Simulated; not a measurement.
# MnCo2S2Sn2, a composed functional: a self-consistent calculation at fixed positions

Program: an electronic-structure code (development build), plane waves with its own PAW datasets. The cell is a crystal's, with a point defect. It was generated, and needn't be a real material.

## Input

Lengths are in Å, energies in eV and positions fractional. Keys for the starting density, mixing and convergence are left out.

```yaml
crystal:
  lattice:
    - [2.785339, 4.570495, 0.080336]
    - [-2.609112, 4.468751, 0.050474]
    - [-0.034352, -2.951393, 4.312586]
  atoms:
    - { symbol: Mn, position: [0.002404, 0.982507, 0.52146] }
    - { symbol: Co, position: [0.509741, 0.962717, 0.474987] }
    - { symbol: Co, position: [0.038873, 0.53966, 0.558275] }
    - { symbol: S, position: [0.294589, 0.269595, 0.838945] }
    - { symbol: S, position: [0.714625, 0.714921, 0.154117] }
    - { symbol: Sn, position: [0.479265, 0.485134, 0.498056] }
    - { symbol: Sn, position: [0.977896, 0.982238, 0.981988] }
kpoints:
  mp_grid: { grid: [4, 4, 4], shift: [0.0, 0.0, 0.0] }
magnetization:
  spin_polarized: false
scf:
  occupations: { method: gaussian, width: 0.1905 }
  lower_state_search: "off"
hamiltonian:
  pseudopotentials: { kind: paw }
  xc: { exchange: r2scan, correlation: pbe }
basis:
  ecutwfc: 500
```

## Result

- Free energy: -28053.9370 eV per cell, -4007.7053 eV per atom (its zero depends on the PAW datasets)
- Energy extrapolated to zero smearing: -28053.8808 eV per cell
- Valence electrons: 89
- k-points at the start of the run: 36
- Spin: not polarised

Electrons near each atom are the smooth valence density's integral over a sphere (radii in Å: Mn 1.40, Co 1.39, S 1.32, Sn 1.40). The spheres may overlap, only waves up to 11 Å⁻¹ are summed, and the values aren't ionic charges.

| Atom | Electrons |
|---|---|
| Mn 1 | 15.29 |
| Co 2 | 17.44 |
| Co 3 | 17.57 |
| S 4 | 5.78 |
| S 5 | 5.82 |
| Sn 6 | 12.40 |
| Sn 7 | 12.39 |

Long-wave Fourier components of the smooth valence density, as its integral over the cell times exp(-iG·r), in electrons:

| h k l | d, Å | Re | Im |
|---|---|---|---|
| 1 0 0 | 4.464 | 10.1 | -2.73 |
| 0 0 1 | 4.355 | -36.1 | 5.81 |
| 0 1 0 | 4.307 | 11.0 | 8.50 |
| 1 1 -1 | 4.231 | 15.7 | -5.22 |
| 1 0 -1 | 3.777 | 0.55 | -4.50 |
| 1 1 0 | 3.765 | -1.96 | 9.75 |
| 0 1 -1 | 3.726 | 1.22 | -1.72 |
| 1 0 1 | 2.714 | 9.91 | 12.4 |
| 1 -1 0 | 2.696 | 5.17 | 2.36 |
| 2 1 -1 | 2.672 | 7.76 | -1.59 |
| 0 1 1 | 2.661 | 6.41 | -8.58 |
| 1 1 -2 | 2.611 | 2.89 | 3.79 |
| 1 2 -1 | 2.587 | 9.01 | 8.07 |
| 2 1 0 | 2.309 | 13.1 | 9.33 |

This state isn't known to be the ground state.
